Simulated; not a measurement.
# Ni5Ce, r2SCAN: a self-consistent calculation at fixed positions

Program: an electronic-structure code (development build), plane waves with its own PAW datasets. The cell is a known structure type with other elements put in, then strained and with its atoms displaced. It was generated, and needn't be a real material.

## Input

Lengths are in Å, energies in eV and positions fractional. Keys for the starting density, mixing and convergence are left out.

```yaml
crystal:
  lattice:
    - [4.953154, -0.059081, -0.159714]
    - [-2.527743, 4.25735, 0.027914]
    - [-0.130867, -0.049145, 4.071109]
  atoms:
    - { symbol: Ni, position: [0.349454, 0.681564, 0.01258] }
    - { symbol: Ni, position: [0.675216, 0.349132, 0.984312] }
    - { symbol: Ce, position: [0.009707, 0.99444, 0.010789] }
    - { symbol: Ni, position: [0.501123, 0.986776, 0.49327] }
    - { symbol: Ni, position: [0.49706, 0.493647, 0.490991] }
    - { symbol: Ni, position: [0.992624, 0.519233, 0.520523] }
kpoints:
  mp_grid: { grid: [4, 4, 5], shift: [0.5, 0.5, 0.0] }
magnetization:
  spin_polarized: false
scf:
  occupations: { method: methfessel_paxton, width: 0.0334 }
  lower_state_search: standard
hamiltonian:
  pseudopotentials: { kind: paw }
  xc: r2scan
basis:
  ecutwfc: 500
```

## Result

- Free energy: -35817.4404 eV per cell, -5969.5734 eV per atom (its zero depends on the PAW datasets)
- Energy extrapolated to zero smearing: -35817.4404 eV per cell
- Valence electrons: 102
- k-points at the start of the run: 40
- Spin: not polarised

Electrons near each atom are the smooth valence density's integral over a sphere (radii in Å: Ni 1.38, Ce 1.40). The spheres may overlap, only waves up to 11 Å⁻¹ are summed, and the values aren't ionic charges.

| Atom | Electrons |
|---|---|
| Ni 1 | 17.88 |
| Ni 2 | 17.87 |
| Ce 3 | 9.35 |
| Ni 4 | 17.89 |
| Ni 5 | 17.87 |
| Ni 6 | 17.88 |

Long-wave Fourier components of the smooth valence density, as its integral over the cell times exp(-iG·r), in electrons:

| h k l | d, Å | Re | Im |
|---|---|---|---|
| 1 -1 0 | 4.315 | -23.0 | -2.52 |
| 0 1 0 | 4.226 | -23.9 | 4.31 |
| 1 0 0 | 4.221 | -24.6 | 1.36 |
| 0 0 1 | 4.064 | -8.40 | 0.28 |
| 1 0 -1 | 3.033 | 6.42 | -2.50 |
| 1 -1 -1 | 3.025 | 2.47 | 2.99 |
| 0 1 -1 | 2.967 | 2.41 | 1.46 |
| 1 -1 1 | 2.896 | 6.96 | -1.60 |
| 0 1 1 | 2.893 | 5.95 | -2.86 |
| 1 0 1 | 2.833 | 1.56 | 3.11 |
| 1 -2 0 | 2.475 | 14.6 | 8.78 |
| 2 -1 0 | 2.472 | 15.2 | -5.64 |
| 1 1 0 | 2.422 | 14.5 | -3.58 |
| 2 -1 -1 | 2.175 | 35.0 | 2.94 |

This state isn't known to be the ground state.
